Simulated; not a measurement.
# TaO5, r2SCAN: a self-consistent calculation at fixed positions

Program: an electronic-structure code (development build), plane waves with its own PAW datasets. The system is an isolated atom, molecule or cluster in a periodic box.

## Input

Lengths are in Å, energies in eV and positions fractional. Keys for the starting density, mixing and convergence are left out.

```yaml
crystal:
  lattice:
    - [12.073445, 0.0, 0.0]
    - [0.0, 12.073445, 0.0]
    - [0.0, 0.0, 12.073445]
  atoms:
    - { symbol: Ta, position: [0.5, 0.5, 0.5] }
    - { symbol: O, position: [0.426135659, 0.544625566, 0.630289341] }
    - { symbol: O, position: [0.638391926, 0.498508157, 0.576818595] }
    - { symbol: O, position: [0.361608074, 0.501491843, 0.423181405] }
    - { symbol: O, position: [0.517001328, 0.653465245, 0.466593813] }
    - { symbol: O, position: [0.573864341, 0.455374434, 0.369710659] }
kpoints:
  mp_grid: { grid: [1, 1, 1], shift: [0.0, 0.0, 0.0] }
magnetization:
  spin_polarized: false
scf:
  occupations: { method: fermi_dirac }
  lower_state_search: "off"
hamiltonian:
  pseudopotentials: { kind: paw }
  xc: r2scan
basis:
  ecutwfc: 500
```

## Result

- Free energy: -12772.3784 eV per cell, -2128.7297 eV per atom (its zero depends on the PAW datasets)
- Energy extrapolated to zero smearing: -12772.1023 eV per cell
- Valence electrons: 43
- k-points at the start of the run: 1
- Spin: not polarised

Electrons near each atom are the smooth valence density's integral over a sphere (radii in Å: Ta 1.40, O 0.95). The spheres may overlap, only waves up to 11 Å⁻¹ are summed, and the values aren't ionic charges.

| Atom | Electrons |
|---|---|
| Ta 1 | 12.31 |
| O 2 | 5.43 |
| O 3 | 5.41 |
| O 4 | 5.41 |
| O 5 | 5.38 |
| O 6 | 5.43 |

Long-wave Fourier components of the smooth valence density, as its integral over the cell times exp(-iG·r), in electrons:

| h k l | d, Å | Re | Im |
|---|---|---|---|
| 0 0 1 | 12.073 | -36.4 | -1.28 |
| 0 1 0 | 12.073 | -38.7 | 5.03 |
| 1 0 0 | 12.073 | -36.1 | 0.66 |
| 0 1 1 | 8.537 | 31.2 | -4.08 |
| 0 1 -1 | 8.537 | 33.9 | -5.52 |
| 1 0 1 | 8.537 | 30.5 | 0.62 |
| 1 0 -1 | 8.537 | 30.9 | -1.88 |
| 1 1 0 | 8.537 | 33.2 | -5.25 |
| 1 -1 0 | 8.537 | 31.1 | 4.51 |
| 1 1 1 | 6.971 | -26.2 | 4.43 |
| 1 1 -1 | 6.971 | -29.2 | 5.61 |
| 1 -1 1 | 6.971 | -27.3 | -5.12 |
| 1 -1 -1 | 6.971 | -25.8 | -3.51 |
| 0 0 2 | 6.037 | 20.9 | 2.34 |

This state isn't known to be the ground state.
